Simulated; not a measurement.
# Ti2Sc2O4, r2SCAN +U: a self-consistent calculation at fixed positions

Program: an electronic-structure code (development build), plane waves with its own PAW datasets. The cell is a known structure type with other elements put in, at an estimated volume. It was generated, and needn't be a real material.

## Input

Lengths are in Å, energies in eV and positions fractional. Keys for the starting density, mixing and convergence are left out.

```yaml
crystal:
  lattice:
    - [3.22837746, 0.0, 0.0]
    - [-1.61418873, 2.79585935, 0.0]
    - [0.0, 0.0, 11.45183999]
  atoms:
    - { symbol: Ti, position: [0.3333, 0.6667, 0.25], spin: 1.0 }
    - { symbol: Ti, position: [0.6666, 0.3333, 0.75], spin: 1.0 }
    - { symbol: Sc, position: [0.0, 0.0, 0.0] }
    - { symbol: Sc, position: [0.0, 0.0, 0.5] }
    - { symbol: O, position: [0.3333, 0.6667, 0.08941] }
    - { symbol: O, position: [0.6666, 0.3333, 0.58941] }
    - { symbol: O, position: [0.3333, 0.6667, 0.41059] }
    - { symbol: O, position: [0.6667, 0.3334, 0.91059] }
kpoints:
  mp_grid: { grid: [6, 6, 2], shift: [0.0, 0.0, 0.0] }
magnetization:
  spin_polarized: true
scf:
  occupations: { method: fermi_dirac, width: 0.013 }
hamiltonian:
  pseudopotentials: { kind: paw }
  xc: r2scan
  hubbard: { projectors: atomic, sites: [{ species: Ti, l: d, u_eff: 2.45 }] }
basis:
  ecutwfc: 500
```

## Result

- Free energy: -11572.6445 eV per cell, -1446.5806 eV per atom (its zero depends on the PAW datasets)
- Energy extrapolated to zero smearing: -11572.6444 eV per cell
- Valence electrons: 70
- k-points at the start of the run: 40
- Spin: collinear, with every site's spin moment under 0.01 μB

Electrons near each atom are the smooth valence density's integral over a sphere (radii in Å: Ti 1.40, Sc 1.40, O 0.95). The spheres may overlap, only waves up to 11 Å⁻¹ are summed, and the values aren't ionic charges.

| Atom | Electrons |
|---|---|
| Ti 1 | 11.54 |
| Ti 2 | 11.54 |
| Sc 3 | 10.00 |
| Sc 4 | 10.00 |
| O 5 | 5.87 |
| O 6 | 5.87 |
| O 7 | 5.87 |
| O 8 | 5.87 |

Long-wave Fourier components of the smooth valence density, as its integral over the cell times exp(-iG·r), in electrons:

| h k l | d, Å | Re | Im |
|---|---|---|---|
| 0 0 2 | 5.726 | 7.27 | 0.00 |
| 0 0 4 | 2.863 | 15.6 | 0.00 |
| 0 1 0 | 2.796 | -3.63 | 0.00 |
| 1 0 0 | 2.796 | -3.65 | 0.00 |
| 1 -1 0 | 2.796 | -3.63 | 0.00 |
| 0 1 1 | 2.716 | 19.3 | 0.00 |
| 0 1 -1 | 2.716 | -19.3 | 0.00 |
| 1 0 1 | 2.716 | -19.4 | 0.00 |
| 1 0 -1 | 2.716 | 19.4 | 0.01 |
| 1 -1 1 | 2.716 | 19.3 | 0.01 |
| 1 -1 -1 | 2.716 | -19.3 | -0.01 |
| 0 1 2 | 2.512 | 13.4 | 0.00 |
| 0 1 -2 | 2.512 | 13.4 | 0.00 |
| 1 0 2 | 2.512 | 13.4 | 0.00 |

This state isn't known to be the ground state.
